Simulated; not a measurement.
# NdSrO2, a composed functional: a self-consistent calculation at fixed positions

Program: an electronic-structure code (development build), plane waves with its own PAW datasets. The cell is a known structure type with other elements put in, then strained and with its atoms displaced. It was generated, and needn't be a real material.

## Input

Lengths are in Å, energies in eV and positions fractional. Keys for the starting density, mixing and convergence are left out.

```yaml
crystal:
  lattice:
    - [1.780926, 3.045334, -0.054171]
    - [-1.690416, 2.993079, 0.024944]
    - [-0.172105, -2.043077, 6.396809]
  atoms:
    - { symbol: Nd, position: [0.515161, 0.48971, 0.498093] }
    - { symbol: Sr, position: [0.004177, 0.012665, 0.016365] }
    - { symbol: O, position: [0.267568, 0.140409, 0.667244] }
    - { symbol: O, position: [0.798017, 0.752326, 0.324439] }
kpoints:
  mp_grid: { grid: [6, 6, 3], shift: [0.5, 0.0, 0.0] }
magnetization:
  spin_polarized: false
scf:
  occupations: { method: gaussian, width: 0.1952 }
  lower_state_search: "off"
hamiltonian:
  pseudopotentials: { kind: paw }
  xc:
    exchange: { pbe: { weight: 1.0, kappa: 0.547, mu: 0.2742 } }
    correlation: pbesol
basis:
  ecutwfc: 420
```

## Result

- Free energy: -12106.8067 eV per cell, -3026.7017 eV per atom (its zero depends on the PAW datasets)
- Energy extrapolated to zero smearing: -12106.6579 eV per cell
- Valence electrons: 36
- k-points at the start of the run: 54
- Spin: not polarised

Electrons near each atom are the smooth valence density's integral over a sphere (radii in Å: Nd 1.40, Sr 1.40, O 0.95). The spheres may overlap, only waves up to 11 Å⁻¹ are summed, and the values aren't ionic charges.

| Atom | Electrons |
|---|---|
| Nd 1 | 11.92 |
| Sr 2 | 8.16 |
| O 3 | 5.70 |
| O 4 | 5.69 |

Long-wave Fourier components of the smooth valence density, as its integral over the cell times exp(-iG·r), in electrons:

| h k l | d, Å | Re | Im |
|---|---|---|---|
| 0 0 1 | 6.382 | -8.87 | -1.13 |
| 0 0 2 | 3.191 | 6.88 | -1.14 |
| 1 0 0 | 2.988 | -1.14 | 0.33 |
| 1 1 -1 | 2.985 | -1.58 | 0.31 |
| 0 1 0 | 2.949 | 0.95 | 0.23 |
| 1 0 -1 | 2.940 | 2.85 | 1.55 |
| 1 1 0 | 2.871 | 2.71 | -1.68 |
| 0 1 -1 | 2.809 | 2.11 | -2.23 |
| 1 1 -2 | 2.563 | 15.9 | 0.62 |
| 0 1 1 | 2.562 | 13.9 | 1.66 |
| 1 0 1 | 2.521 | 15.2 | -2.08 |
| 1 0 -2 | 2.436 | 4.41 | -0.33 |
| 1 1 1 | 2.361 | 4.60 | 0.34 |
| 0 1 -2 | 2.308 | 2.89 | 1.41 |

This state isn't known to be the ground state.
